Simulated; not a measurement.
# SrHfO3, a composed functional: a self-consistent calculation at fixed positions

Program: an electronic-structure code (development build), plane waves with its own PAW datasets. The cell is a known structure type with other elements put in, at an estimated volume, with no exact symmetry. It was generated, and needn't be a real material.

## Input

Lengths are in Å, energies in eV and positions fractional. Keys for the starting density, mixing and convergence are left out.

```yaml
crystal:
  lattice:
    - [4.03238188, 0.00400156, 0.07161762]
    - [0.00400156, 4.04790278, -0.03918572]
    - [0.07161762, -0.03918572, 4.030826]
  atoms:
    - { symbol: Sr, position: [0.9776, 0.022712, 0.93113] }
    - { symbol: Hf, position: [0.535847, 0.470028, 0.475122] }
    - { symbol: O, position: [0.484202, 0.480482, 0.013756] }
    - { symbol: O, position: [0.031447, 0.499963, 0.500935] }
    - { symbol: O, position: [0.469314, 0.01722, 0.51267] }
kpoints:
  mp_grid: { grid: [3, 3, 3], shift: [0, 0, 0] }
magnetization:
  spin_polarized: false
scf:
  occupations: { method: fermi_dirac, width: 0.1379 }
hamiltonian:
  pseudopotentials: { kind: paw }
  xc:
    exchange: pbe
    correlation: pbe
    exx: [{ coeff: 0.374, omega: 1.199 }, { coeff: 0.106 }]
basis:
  ecutwfc: 420
```

## Result

The hybrid ran on the mesh above. Its free energy and density were then corrected to a 5×5×5 mesh, by adding the change that a PBE run showed between the two meshes.

- Free energy: -20976.8333 eV per cell, -4195.3667 eV per atom (its zero depends on the PAW datasets)
- Valence electrons: 54
- k-points at the start of the run: 14
- Spin: not polarised

Electrons near each atom are the smooth valence density's integral over a sphere (radii in Å: Sr 1.40, Hf 1.40, O 0.95). The spheres may overlap, only waves up to 11 Å⁻¹ are summed, and the values aren't ionic charges.

| Atom | Electrons |
|---|---|
| Sr 1 | 8.04 |
| Hf 2 | 25.07 |
| O 3 | 5.86 |
| O 4 | 5.84 |
| O 5 | 5.87 |

Long-wave Fourier components of the smooth valence density, as the integral over the cell of the density times exp(-iG·r), in electrons:

| h k l | d, Å | Re | Im |
|---|---|---|---|
| 0 1 0 | 4.047 | -19.1 | -5.92 |
| 1 0 0 | 4.030 | -18.9 | 2.82 |
| 0 0 1 | 4.028 | -19.7 | -0.54 |
| 1 0 1 | 2.901 | 16.2 | 2.62 |
| 0 1 -1 | 2.883 | 16.2 | -2.65 |
| 1 1 0 | 2.860 | 16.7 | 0.84 |
| 1 -1 0 | 2.852 | 15.4 | -6.12 |
| 0 1 1 | 2.828 | 15.5 | 7.54 |
| 1 0 -1 | 2.800 | 15.1 | -6.23 |
| 1 -1 1 | 2.372 | -0.40 | 5.53 |
| 1 1 1 | 2.345 | -0.25 | -0.60 |
| 1 1 -1 | 2.319 | -0.30 | 2.44 |
| 1 -1 -1 | 2.286 | 1.77 | 8.07 |
| 0 2 0 | 2.024 | 23.0 | 3.94 |

This state isn't known to be the ground state.
